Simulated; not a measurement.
# BaNiCe2O5, r2SCAN: a self-consistent calculation at fixed positions

Program: an electronic-structure code (development build), plane waves with its own PAW datasets. The cell is a known structure type with other elements put in, at an estimated volume. It was generated, and needn't be a real material.

## Input

Lengths are in Å, energies in eV and positions fractional. Keys for the starting density, mixing and convergence are left out.

```yaml
crystal:
  lattice:
    - [0.0, 5.993049, 0.0]
    - [3.85419, 0.0, 0.0]
    - [1.927095, 2.996525, -5.880004]
  atoms:
    - { symbol: Ba, position: [0.0, 0.0, 0.0] }
    - { symbol: Ni, position: [0.5, 0.5, 0.0] }
    - { symbol: Ce, position: [0.7026, 0.2026, 0.5948] }
    - { symbol: Ce, position: [0.2974, 0.7974, 0.4052] }
    - { symbol: O, position: [0.115, 0.356, 0.288] }
    - { symbol: O, position: [0.597, 0.356, 0.288] }
    - { symbol: O, position: [0.885, 0.644, 0.712] }
    - { symbol: O, position: [0.403, 0.644, 0.712] }
    - { symbol: O, position: [0.5, 0.0, 0.0] }
kpoints:
  mp_grid: { grid: [4, 5, 3], shift: [0.5, 0.0, 0.5] }
magnetization:
  spin_polarized: false
scf:
  occupations: { method: fermi_dirac, width: 0.0706 }
  lower_state_search: standard
hamiltonian:
  pseudopotentials: { kind: paw }
  xc: r2scan
basis:
  ecutwfc: 500
```

## Result

- Free energy: -27844.2144 eV per cell, -3093.8016 eV per atom (its zero depends on the PAW datasets)
- Energy extrapolated to zero smearing: -27844.1112 eV per cell
- Valence electrons: 82
- k-points at the start of the run: 30
- Spin: not polarised

Electrons near each atom are the smooth valence density's integral over a sphere (radii in Å: Ba 1.40, Ni 1.38, Ce 1.40, O 0.95). The spheres may overlap, only waves up to 11 Å⁻¹ are summed, and the values aren't ionic charges.

| Atom | Electrons |
|---|---|
| Ba 1 | 7.33 |
| Ni 2 | 17.90 |
| Ce 3 | 9.35 |
| Ce 4 | 9.35 |
| O 5 | 5.65 |
| O 6 | 5.65 |
| O 7 | 5.65 |
| O 8 | 5.65 |
| O 9 | 5.76 |

Long-wave Fourier components of the smooth valence density, as its integral over the cell times exp(-iG·r), in electrons:

| h k l | d, Å | Re | Im |
|---|---|---|---|
| 0 0 1 | 5.880 | 9.16 | 0.00 |
| 1 0 0 | 5.340 | -20.9 | 0.00 |
| 1 0 1 | 5.340 | -20.9 | 0.00 |
| 0 1 0 | 3.663 | -14.0 | 0.00 |
| 0 1 1 | 3.663 | -14.0 | 0.00 |
| 1 0 -1 | 3.281 | -5.73 | 0.00 |
| 1 0 2 | 3.281 | -5.73 | 0.00 |
| 1 1 1 | 3.242 | 3.84 | 0.00 |
| 1 -1 0 | 3.242 | 3.84 | 0.00 |
| 2 0 1 | 2.997 | 12.5 | 0.00 |
| 0 0 2 | 2.940 | 8.60 | 0.00 |
| 1 1 0 | 2.839 | 18.6 | 0.00 |
| 1 1 2 | 2.839 | 18.6 | 0.00 |
| 1 -1 1 | 2.839 | 18.6 | 0.00 |

This state isn't known to be the ground state.
